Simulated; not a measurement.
# SiAs2, HSE06: a self-consistent calculation at fixed positions

Program: an electronic-structure code (development build), plane waves with its own PAW datasets. The cell is a known structure type with other elements put in, at an estimated volume. It was generated, and needn't be a real material.

## Input

Lengths are in Å, energies in eV and positions fractional. Keys for the starting density, mixing and convergence are left out.

```yaml
crystal:
  lattice:
    - [3.800127, 0.0, 0.0]
    - [-1.900064, 3.291008, 0.0]
    - [0.0, 0.0, 5.957676]
  atoms:
    - { symbol: Si, position: [0.0, 0.0, 0.0] }
    - { symbol: As, position: [0.33333, 0.66667, 0.265] }
    - { symbol: As, position: [0.66667, 0.33333, 0.735] }
kpoints:
  mp_grid: { grid: [4, 4, 2], shift: [0, 0, 0] }
magnetization:
  spin_polarized: false
scf:
  occupations: { method: gaussian, width: 0.0299 }
hamiltonian:
  pseudopotentials: { kind: paw }
  xc: hse06
basis:
  ecutwfc: 420
```

## Result

The hybrid ran on the mesh above. Its free energy and density were then corrected to a 6×6×3 mesh, by adding the change that a PBE run showed between the two meshes.

- Free energy: -10348.9109 eV per cell, -3449.6370 eV per atom (its zero depends on the PAW datasets)
- Valence electrons: 34
- k-points at the start of the run: 8
- Spin: not polarised

Electrons near each atom are the smooth valence density's integral over a sphere (radii in Å: Si 1.40, As 1.40). The spheres may overlap, only waves up to 11 Å⁻¹ are summed, and the values aren't ionic charges.

| Atom | Electrons |
|---|---|
| Si 1 | 3.05 |
| As 2 | 13.68 |
| As 3 | 13.68 |

Long-wave Fourier components of the smooth valence density, as its integral over the cell times exp(-iG·r), in electrons:

| h k l | d, Å | Re | Im |
|---|---|---|---|
| 0 0 1 | 5.958 | 0.33 | 0.00 |
| 0 1 0 | 3.291 | -9.27 | 0.00 |
| 1 -1 0 | 3.291 | -9.27 | 0.00 |
| 1 0 0 | 3.291 | -9.27 | 0.00 |
| 0 0 2 | 2.979 | -18.5 | 0.00 |
| 0 1 1 | 2.881 | 18.5 | 0.00 |
| 0 1 -1 | 2.881 | -14.9 | 0.00 |
| 1 0 1 | 2.881 | -14.9 | 0.00 |
| 1 0 -1 | 2.881 | 18.5 | 0.00 |
| 1 -1 1 | 2.881 | 18.5 | 0.00 |
| 1 -1 -1 | 2.881 | -14.9 | 0.00 |
| 0 1 2 | 2.208 | 5.31 | 0.00 |
| 0 1 -2 | 2.208 | 10.3 | 0.00 |
| 1 -1 2 | 2.208 | 5.31 | 0.00 |

This state isn't known to be the ground state.
